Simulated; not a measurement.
# NaScSe2, a composed functional: a self-consistent calculation at fixed positions

Program: an electronic-structure code (development build), plane waves with its own PAW datasets. The cell is strained, with displaced atoms. It was generated, and needn't be a real material.

## Input

Lengths are in Å, energies in eV and positions fractional. Keys for the starting density, mixing and convergence are left out.

```yaml
crystal:
  lattice:
    - [1.901776, 3.344658, 0.025613]
    - [-1.889304, 3.337457, -0.004651]
    - [0.049146, -2.206052, 6.655359]
  atoms:
    - { symbol: Na, position: [0.002529, 0.027811, 0.007257] }
    - { symbol: Sc, position: [0.493416, 0.499511, 0.508559] }
    - { symbol: Se, position: [0.276279, 0.195541, 0.715313] }
    - { symbol: Se, position: [0.774168, 0.761877, 0.27905] }
kpoints:
  mp_grid: { grid: [6, 6, 3], shift: [0.0, 0.0, 0.0] }
magnetization:
  spin_polarized: false
scf:
  occupations: { method: tetrahedron }
  lower_state_search: "off"
hamiltonian:
  pseudopotentials: { kind: paw }
  xc: { exchange: rpbe, correlation: lda }
basis:
  ecutwfc: 420
```

## Result

- Free energy: -14695.6635 eV per cell, -3673.9159 eV per atom (its zero depends on the PAW datasets)
- Valence electrons: 52
- k-points at the start of the run: 56
- Spin: not polarised

Electrons near each atom are the smooth valence density's integral over a sphere (radii in Å: Na 1.40, Sc 1.40, Se 1.40). The spheres may overlap, only waves up to 11 Å⁻¹ are summed, and the values aren't ionic charges.

| Atom | Electrons |
|---|---|
| Na 1 | 8.31 |
| Sc 2 | 9.68 |
| Se 3 | 15.36 |
| Se 4 | 15.31 |

Long-wave Fourier components of the smooth valence density, as its integral over the cell times exp(-iG·r), in electrons:

| h k l | d, Å | Re | Im |
|---|---|---|---|
| 0 0 1 | 6.662 | -7.13 | 0.00 |
| 0 0 2 | 3.331 | -7.89 | -2.14 |
| 1 1 -1 | 3.292 | 0.02 | -1.66 |
| 1 0 0 | 3.267 | -0.03 | -0.37 |
| 0 1 0 | 3.243 | 4.80 | -0.58 |
| 1 1 0 | 3.175 | -9.07 | -0.44 |
| 0 1 -1 | 3.137 | -9.25 | -3.14 |
| 1 0 -1 | 3.120 | -8.49 | 4.72 |
| 1 0 1 | 2.777 | 32.6 | -3.34 |
| 1 1 -2 | 2.769 | 32.6 | -0.98 |
| 0 1 1 | 2.735 | 30.7 | 1.17 |
| 1 1 1 | 2.571 | 8.26 | -1.48 |
| 0 1 -2 | 2.555 | 4.47 | -0.74 |
| 1 0 -2 | 2.525 | 8.35 | -1.83 |

This state isn't known to be the ground state.
